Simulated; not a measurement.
# I2O4Sr2Bi2, B3LYP: a self-consistent calculation at fixed positions

Program: an electronic-structure code (development build), plane waves with its own PAW datasets. The cell is strained, with displaced atoms. It was generated, and needn't be a real material.

## Input

Lengths are in Å, energies in eV and positions fractional. Keys for the starting density, mixing and convergence are left out.

```yaml
crystal:
  lattice:
    - [5.926654, -0.001194, 0.015182]
    - [2.964703, -6.817028, 0.070637]
    - [-0.01483, 0.053442, -5.768494]
  atoms:
    - { symbol: I, position: [0.741343, 0.518186, 0.749928] }
    - { symbol: I, position: [0.252841, 0.489595, 0.245103] }
    - { symbol: O, position: [0.236093, 0.003188, 0.987241] }
    - { symbol: O, position: [0.744455, 0.000192, 0.502555] }
    - { symbol: O, position: [0.743124, 0.017908, 0.002233] }
    - { symbol: O, position: [0.236983, 0.00519, 0.50811] }
    - { symbol: Sr, position: [0.399359, 0.203414, 0.74131] }
    - { symbol: Sr, position: [0.607929, 0.811777, 0.246072] }
    - { symbol: Bi, position: [0.072094, 0.846184, 0.744437] }
    - { symbol: Bi, position: [0.929264, 0.133591, 0.257132] }
kpoints:
  mp_grid: { grid: [2, 2, 2], shift: [0, 0, 0] }
magnetization:
  spin_polarized: false
scf:
  occupations: { method: cold, width: 0.038 }
hamiltonian:
  pseudopotentials: { kind: paw }
  xc: b3lyp
total_charge: -1
basis:
  ecutwfc: 420
```

## Result

The hybrid ran on the mesh above. Its free energy and density were then corrected to a 4×3×3 mesh, by adding the change that a BLYP run showed between the two meshes.

- Free energy: -49267.6432 eV per cell, -4926.7643 eV per atom (its zero depends on the PAW datasets)
- Valence electrons: 109
- k-points at the start of the run: 8
- Spin: not polarised

Electrons near each atom are the smooth valence density's integral over a sphere (radii in Å: I 1.40, O 0.95, Sr 1.40, Bi 1.40). The spheres may overlap, only waves up to 11 Å⁻¹ are summed, and the values aren't ionic charges.

| Atom | Electrons |
|---|---|
| I 1 | 15.22 |
| I 2 | 15.22 |
| O 3 | 5.68 |
| O 4 | 5.72 |
| O 5 | 5.71 |
| O 6 | 5.70 |
| Sr 7 | 8.12 |
| Sr 8 | 8.11 |
| Bi 9 | 12.72 |
| Bi 10 | 12.82 |

Long-wave Fourier components of the smooth valence density, as its integral over the cell times exp(-iG·r), in electrons:

| h k l | d, Å | Re | Im |
|---|---|---|---|
| 0 1 0 | 6.816 | 14.2 | 0.49 |
| 0 0 1 | 5.768 | -0.75 | 0.77 |
| 1 1 0 | 5.436 | 7.99 | 2.13 |
| 1 0 0 | 5.434 | 8.90 | 0.20 |
| 0 1 -1 | 4.444 | 5.71 | 0.87 |
| 0 1 1 | 4.363 | -7.66 | -0.90 |
| 1 1 -1 | 3.980 | -10.0 | 0.32 |
| 1 0 1 | 3.961 | -8.60 | -0.74 |
| 1 0 -1 | 3.950 | 7.40 | 0.49 |
| 1 1 1 | 3.932 | 10.0 | -0.07 |
| 1 2 0 | 3.607 | 10.7 | -0.05 |
| 1 -1 0 | 3.605 | 10.3 | -0.01 |
| 0 2 0 | 3.408 | 29.3 | -2.47 |
| 1 2 -1 | 3.083 | 45.9 | -0.49 |

This state isn't known to be the ground state.
